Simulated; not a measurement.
# Pd4H4Au5Sc5, PBE: a self-consistent calculation at fixed positions

Program: an electronic-structure code (development build), plane waves with its own PAW datasets. The cell is a stack of two films. It was generated, and needn't be a real material.

## Input

Lengths are in Å, energies in eV and positions fractional. Keys for the starting density, mixing and convergence are left out.

```yaml
crystal:
  lattice:
    - [3.774189, 0.032757, 0.083744]
    - [-0.027569, -3.050169, -0.039219]
    - [0.516573, 0.287448, 23.553239]
  atoms:
    - { symbol: Pd, position: [0.856361, 0.200501, 0.031965] }
    - { symbol: Pd, position: [0.37039, 0.675121, 0.091559] }
    - { symbol: Pd, position: [0.881986, 0.198414, 0.151747] }
    - { symbol: Pd, position: [0.384257, 0.661932, 0.210507] }
    - { symbol: H, position: [0.374107, 0.179769, 0.028208] }
    - { symbol: H, position: [0.866458, 0.697943, 0.089962] }
    - { symbol: H, position: [0.3695, 0.200059, 0.151756] }
    - { symbol: H, position: [0.864776, 0.69223, 0.208231] }
    - { symbol: Au, position: [0.370445, 0.143829, 0.280377] }
    - { symbol: Au, position: [0.371021, 0.108058, 0.429165] }
    - { symbol: Au, position: [0.387127, 0.123418, 0.578194] }
    - { symbol: Au, position: [0.381122, 0.143429, 0.730673] }
    - { symbol: Au, position: [0.358084, 0.126456, 0.876869] }
    - { symbol: Sc, position: [0.871267, 0.652787, 0.354653] }
    - { symbol: Sc, position: [0.879019, 0.646988, 0.502974] }
    - { symbol: Sc, position: [0.890763, 0.647235, 0.656278] }
    - { symbol: Sc, position: [0.888853, 0.654381, 0.8039] }
    - { symbol: Sc, position: [0.883115, 0.639721, 0.951306] }
kpoints:
  mp_grid: { grid: [5, 6, 1], shift: [0.0, 0.0, 0.0] }
magnetization:
  spin_polarized: false
scf:
  occupations: { method: fermi_dirac }
  lower_state_search: "off"
hamiltonian:
  pseudopotentials: { kind: paw }
  xc: pbe
basis:
  ecutwfc: 420
```

## Result

- Free energy: -104384.5427 eV per cell, -5799.1413 eV per atom (its zero depends on the PAW datasets)
- Energy extrapolated to zero smearing: -104384.3754 eV per cell
- Valence electrons: 226
- k-points at the start of the run: 16
- Spin: not polarised

Electrons near each atom are the smooth valence density's integral over a sphere (radii in Å: Pd 1.40, H 0.66, Au 1.40, Sc 1.40). The spheres may overlap, only waves up to 11 Å⁻¹ are summed, and the values aren't ionic charges.

| Atom | Electrons |
|---|---|
| Pd 1 | 17.65 |
| Pd 2 | 17.53 |
| Pd 3 | 17.55 |
| Pd 4 | 18.11 |
| H 5 | 0.61 |
| H 6 | 0.65 |
| H 7 | 0.65 |
| H 8 | 0.63 |
| Au 9 | 18.39 |
| Au 10 | 17.89 |
| Au 11 | 17.86 |
| Au 12 | 17.90 |
| Au 13 | 17.91 |
| Sc 14 | 9.48 |
| Sc 15 | 9.48 |
| Sc 16 | 9.45 |
| Sc 17 | 9.51 |
| Sc 18 | 9.77 |

Long-wave Fourier components of the smooth valence density, as its integral over the cell times exp(-iG·r), in electrons:

| h k l | d, Å | Re | Im |
|---|---|---|---|
| 0 0 1 | 23.531 | 14.3 | -19.3 |
| 0 0 2 | 11.765 | -6.22 | -17.7 |
| 0 0 3 | 7.843 | -12.6 | -6.51 |
| 0 0 4 | 5.883 | -3.47 | -1.03 |
| 0 0 5 | 4.706 | -2.52 | -7.39 |
| 0 0 6 | 3.922 | -20.0 | -12.1 |
| 1 0 0 | 3.771 | -21.9 | -23.3 |
| 1 0 1 | 3.749 | 10.5 | 17.7 |
| 1 0 -1 | 3.698 | 16.5 | 7.60 |
| 1 0 2 | 3.638 | 22.8 | 17.3 |
| 1 0 -2 | 3.546 | 11.6 | 20.3 |
| 1 0 3 | 3.458 | 19.4 | 1.56 |
| 0 0 7 | 3.361 | 20.7 | -14.8 |
| 1 0 -3 | 3.342 | -2.09 | 21.4 |

This state isn't known to be the ground state.
